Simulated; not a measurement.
# La2Se6Yb2, a composed functional: a self-consistent calculation at fixed positions

Program: an electronic-structure code (development build), plane waves with its own PAW datasets. The cell is a slab in vacuum. It was generated, and needn't be a real material.

## Input

Lengths are in Å, energies in eV and positions fractional. Keys for the starting density, mixing and convergence are left out.

```yaml
crystal:
  lattice:
    - [6.686897, 0.0, 0.0]
    - [1.188013, -10.411518, 0.0]
    - [0.0, 0.0, 15.654971]
  atoms:
    - { symbol: La, position: [0.460159, 0.751441, 0.005631] }
    - { symbol: La, position: [0.462561, 0.241789, 0.001354] }
    - { symbol: Se, position: [0.696075, 0.665716, 0.149531] }
    - { symbol: Se, position: [0.117842, 0.171569, 0.108226] }
    - { symbol: Yb, position: [0.961421, 0.981838, 0.027787], spin: 1.0 }
    - { symbol: Yb, position: [0.921496, 0.414449, 0.133293], spin: -1.0 }
    - { symbol: Se, position: [0.239377, 0.803454, 0.174173] }
    - { symbol: Se, position: [0.583627, 0.310222, 0.20406] }
    - { symbol: Se, position: [0.63981, 0.997086, 0.123074] }
    - { symbol: Se, position: [0.248287, 0.547676, 0.091397] }
kpoints:
  mp_grid: { grid: [3, 2, 1], shift: [0.0, 0.0, 0.0] }
magnetization:
  spin_polarized: true
scf:
  occupations: { method: fermi_dirac, width: 0.0418 }
hamiltonian:
  pseudopotentials: { kind: paw }
  xc:
    exchange: { pbe: { weight: 1.0, kappa: 1.055, mu: 0.2233 } }
    correlation: { pbe: { weight: 1.0, beta: 0.0314 } }
basis:
  ecutwfc: 420
```

## Result

- Free energy: -73148.0858 eV per cell, -7314.8086 eV per atom (its zero depends on the PAW datasets)
- Energy extrapolated to zero smearing: -73148.0524 eV per cell
- Valence electrons: 166
- k-points at the start of the run: 4
- Spin: collinear
- Total spin moment of the cell: about 0.6 μB

Electrons near each atom are the smooth valence density's integral over a sphere (radii in Å: La 1.40, Se 1.40, Yb 1.40). The spheres may overlap, only waves up to 11 Å⁻¹ are summed, and the values aren't ionic charges. The spin moments are the program's own, from other spheres that don't overlap.

| Atom | Electrons | Spin moment, μB |
|---|---|---|
| La 1 | 8.18 | 0.00 |
| La 2 | 8.10 | 0.03 |
| Se 3 | 14.87 | 0.02 |
| Se 4 | 15.05 | 0.00 |
| Yb 5 | 22.11 | 0.02 |
| Yb 6 | 21.99 | -0.01 |
| Se 7 | 14.71 | 0.38 |
| Se 8 | 14.78 | -0.05 |
| Se 9 | 14.89 | 0.00 |
| Se 10 | 14.89 | 0.06 |

Long-wave Fourier components of the smooth valence density, as its integral over the cell times exp(-iG·r), in electrons:

| h k l | d, Å | Re | Im |
|---|---|---|---|
| 0 0 1 | 15.655 | 117 | -93.9 |
| 0 1 0 | 10.412 | 3.38 | -4.31 |
| 0 1 1 | 8.669 | 6.25 | 9.02 |
| 0 1 -1 | 8.669 | 14.0 | -11.6 |
| 0 0 2 | 7.827 | 20.5 | -109 |
| 1 0 0 | 6.644 | 8.72 | 4.67 |
| 0 1 2 | 6.256 | 20.1 | 10.6 |
| 0 1 -2 | 6.256 | 24.7 | -6.37 |
| 1 0 1 | 6.116 | 20.5 | -2.66 |
| 1 0 -1 | 6.116 | 5.87 | 1.75 |
| 1 1 0 | 5.913 | 15.7 | -5.90 |
| 1 1 1 | 5.532 | 0.11 | -6.64 |
| 1 1 -1 | 5.532 | 19.3 | 2.53 |
| 1 -1 0 | 5.333 | -1.59 | 10.5 |

This state isn't known to be the ground state.
